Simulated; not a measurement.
# BeP2K4, ωPBEh: a self-consistent calculation at fixed positions

Program: an electronic-structure code (development build), plane waves with its own PAW datasets. The cell is a known structure type with other elements put in, at an estimated volume. It was generated, and needn't be a real material.

## Input

Lengths are in Å, energies in eV and positions fractional. Keys for the starting density, mixing and convergence are left out.

```yaml
crystal:
  lattice:
    - [5.650803, 0.0, 0.0]
    - [-2.825402, 4.893741, 0.0]
    - [0.0, -3.262491, 8.680059]
  atoms:
    - { symbol: Be, position: [0.0, 0.0, 0.0] }
    - { symbol: P, position: [0.0845, 0.169, 0.2535] }
    - { symbol: P, position: [0.9155, 0.831, 0.7465] }
    - { symbol: K, position: [0.3894, 0.7788, 0.1682] }
    - { symbol: K, position: [0.6106, 0.2212, 0.8318] }
    - { symbol: K, position: [0.2086, 0.4172, 0.6258] }
    - { symbol: K, position: [0.7914, 0.5828, 0.3742] }
kpoints:
  mp_grid: { grid: [2, 3, 1], shift: [0, 0, 0] }
magnetization:
  spin_polarized: false
scf:
  occupations: { method: fermi_dirac, width: 0.0143 }
hamiltonian:
  pseudopotentials: { kind: paw }
  xc: wpbeh
basis:
  ecutwfc: 420
```

## Result

The hybrid ran on the mesh above. Its free energy and density were then corrected to a 4×4×2 mesh, by adding the change that a PBE run showed between the two meshes.

- Free energy: -7766.8739 eV per cell, -1109.5534 eV per atom (its zero depends on the PAW datasets)
- Valence electrons: 48
- k-points at the start of the run: 4
- Spin: not polarised

Electrons near each atom are the smooth valence density's integral over a sphere (radii in Å: Be 1.31, P 1.39, K 1.40). The spheres may overlap, only waves up to 11 Å⁻¹ are summed, and the values aren't ionic charges.

| Atom | Electrons |
|---|---|
| Be 1 | 1.66 |
| P 2 | 4.36 |
| P 3 | 4.36 |
| K 4 | 7.84 |
| K 5 | 7.84 |
| K 6 | 7.84 |
| K 7 | 7.84 |

Long-wave Fourier components of the smooth valence density, as its integral over the cell times exp(-iG·r), in electrons:

| h k l | d, Å | Re | Im |
|---|---|---|---|
| 0 0 1 | 8.680 | -1.94 | 0.00 |
| 0 1 -1 | 4.809 | 0.61 | 0.00 |
| 1 -1 0 | 4.809 | 0.61 | 0.00 |
| 1 0 0 | 4.809 | 0.61 | 0.00 |
| 0 1 0 | 4.581 | -4.66 | 0.00 |
| 1 0 -1 | 4.581 | -4.66 | 0.00 |
| 1 -1 1 | 4.581 | -4.66 | 0.00 |
| 0 0 2 | 4.340 | -12.8 | 0.00 |
| 0 1 -2 | 3.912 | -7.52 | 0.00 |
| 1 -1 -1 | 3.912 | -7.52 | 0.00 |
| 1 0 1 | 3.912 | -7.52 | 0.00 |
| 0 1 1 | 3.566 | 18.4 | 0.00 |
| 1 0 -2 | 3.566 | 18.4 | 0.00 |
| 1 -1 2 | 3.566 | 18.4 | 0.00 |

This state isn't known to be the ground state.
